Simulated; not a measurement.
# Na2Te, r2SCAN: a self-consistent calculation at fixed positions

Program: an electronic-structure code (development build), plane waves with its own PAW datasets. The cell is disordered. It was generated, and needn't be a real material.

## Input

Lengths are in Å, energies in eV and positions fractional. Keys for the starting density, mixing and convergence are left out.

```yaml
crystal:
  lattice:
    - [4.965318, -0.110048, 0.342692]
    - [1.108187, 5.512117, 0.217842]
    - [-0.459297, -0.971171, 3.775561]
  atoms:
    - { symbol: Na, position: [0.082039, 0.32978, 0.17572] }
    - { symbol: Na, position: [0.704302, 0.867275, 0.033916] }
    - { symbol: Te, position: [0.577815, 0.3353, 0.675707] }
kpoints:
  mp_grid: { grid: [4, 4, 5], shift: [0.5, 0.5, 0.0] }
magnetization:
  spin_polarized: false
scf:
  occupations: { method: fermi_dirac }
  lower_state_search: "off"
hamiltonian:
  pseudopotentials: { kind: paw }
  xc: r2scan
basis:
  ecutwfc: 500
```

## Result

- Free energy: -9974.4659 eV per cell, -3324.8220 eV per atom (its zero depends on the PAW datasets)
- Energy extrapolated to zero smearing: -9974.4571 eV per cell
- Valence electrons: 34
- k-points at the start of the run: 40
- Spin: not polarised

Electrons near each atom are the smooth valence density's integral over a sphere (radii in Å: Na 1.40, Te 1.40). The spheres may overlap, only waves up to 11 Å⁻¹ are summed, and the values aren't ionic charges.

| Atom | Electrons |
|---|---|
| Na 1 | 8.23 |
| Na 2 | 8.19 |
| Te 3 | 14.18 |

Long-wave Fourier components of the smooth valence density, as its integral over the cell times exp(-iG·r), in electrons:

| h k l | d, Å | Re | Im |
|---|---|---|---|
| 0 1 0 | 5.397 | -5.45 | -12.8 |
| 1 0 0 | 4.899 | -7.06 | 9.75 |
| 1 1 0 | 3.984 | -2.80 | 5.37 |
| 0 0 1 | 3.822 | 5.13 | 2.25 |
| 0 1 -1 | 3.512 | 1.73 | 9.29 |
| 1 -1 0 | 3.352 | 4.13 | 2.63 |
| 1 1 -1 | 3.026 | -5.19 | -14.5 |
| 1 0 -1 | 3.020 | 10.0 | 15.0 |
| 1 0 1 | 3.006 | -1.05 | -9.30 |
| 0 1 1 | 2.834 | 7.55 | 3.39 |
| 1 -1 1 | 2.709 | 17.5 | 11.6 |
| 0 2 0 | 2.698 | -8.07 | 19.1 |
| 1 2 0 | 2.557 | -5.96 | -3.99 |
| 1 1 1 | 2.551 | -16.9 | 11.3 |

This state isn't known to be the ground state.
